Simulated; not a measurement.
# S8Mg2Sc4, r2SCAN: a self-consistent calculation at fixed positions

Program: an electronic-structure code (development build), plane waves with its own PAW datasets. The cell is a known structure type with other elements put in, at an estimated volume, with no exact symmetry. It was generated, and needn't be a real material.

## Input

Lengths are in Å, energies in eV and positions fractional. Keys for the starting density, mixing and convergence are left out.

```yaml
crystal:
  lattice:
    - [0.01928619, 5.49321419, 5.34624966]
    - [5.5686656, 0.09868183, 5.266855]
    - [5.62329168, 5.46844463, 0.04405575]
  atoms:
    - { symbol: S, position: [0.387723, 0.377827, 0.385485] }
    - { symbol: S, position: [0.395888, 0.86622, 0.872163] }
    - { symbol: S, position: [0.375046, 0.381295, 0.856054] }
    - { symbol: S, position: [0.869805, 0.397098, 0.870375] }
    - { symbol: S, position: [0.855984, 0.377976, 0.382922] }
    - { symbol: S, position: [0.86916, 0.871644, 0.873192] }
    - { symbol: S, position: [0.389548, 0.854197, 0.380379] }
    - { symbol: S, position: [0.87518, 0.864613, 0.391478] }
    - { symbol: Mg, position: [0.984643, 0.017364, 0.996592] }
    - { symbol: Mg, position: [0.262564, 0.242861, 0.247518] }
    - { symbol: Sc, position: [0.625736, 0.624745, 0.620523] }
    - { symbol: Sc, position: [0.131985, 0.625495, 0.625922] }
    - { symbol: Sc, position: [0.623409, 0.629234, 0.118185] }
    - { symbol: Sc, position: [0.615842, 0.113419, 0.636341] }
kpoints:
  mp_grid: { grid: [3, 3, 3], shift: [0.0, 0.0, 0.0] }
magnetization:
  spin_polarized: false
scf:
  occupations: { method: fermi_dirac }
  lower_state_search: "off"
hamiltonian:
  pseudopotentials: { kind: paw }
  xc: r2scan
basis:
  ecutwfc: 500
```

## Result

- Free energy: -19689.9726 eV per cell, -1406.4266 eV per atom (its zero depends on the PAW datasets)
- Energy extrapolated to zero smearing: -19689.9726 eV per cell
- Valence electrons: 112
- k-points at the start of the run: 14
- Spin: not polarised

Electrons near each atom are the smooth valence density's integral over a sphere (radii in Å: S 1.32, Mg 1.40, Sc 1.40). The spheres may overlap, only waves up to 11 Å⁻¹ are summed, and the values aren't ionic charges.

| Atom | Electrons |
|---|---|
| S 1 | 5.42 |
| S 2 | 5.44 |
| S 3 | 5.43 |
| S 4 | 5.45 |
| S 5 | 5.37 |
| S 6 | 5.41 |
| S 7 | 5.45 |
| S 8 | 5.40 |
| Mg 9 | 9.00 |
| Mg 10 | 8.95 |
| Sc 11 | 9.37 |
| Sc 12 | 9.38 |
| Sc 13 | 9.40 |
| Sc 14 | 9.41 |

Long-wave Fourier components of the smooth valence density, as the integral over the cell of the density times exp(-iG·r), in electrons:

| h k l | d, Å | Re | Im |
|---|---|---|---|
| 1 1 1 | 6.333 | -6.03 | -6.10 |
| 1 0 0 | 6.305 | -7.35 | 6.25 |
| 0 0 1 | 6.261 | -5.03 | 6.51 |
| 0 1 0 | 6.179 | -4.97 | 5.61 |
| 0 1 1 | 5.586 | 0.39 | -1.21 |
| 1 0 1 | 5.430 | 0.66 | 1.49 |
| 1 1 0 | 5.283 | -1.02 | 0.12 |
| 1 1 2 | 3.920 | 15.7 | -1.35 |
| 1 -1 0 | 3.868 | 15.4 | 1.39 |
| 1 0 -1 | 3.851 | 15.4 | 0.95 |
| 2 1 1 | 3.831 | 15.5 | 2.03 |
| 1 2 1 | 3.826 | 15.5 | -1.18 |
| 0 1 -1 | 3.744 | 15.4 | -1.06 |
| 1 2 2 | 3.356 | 17.8 | -16.1 |

This state isn't known to be the ground state.
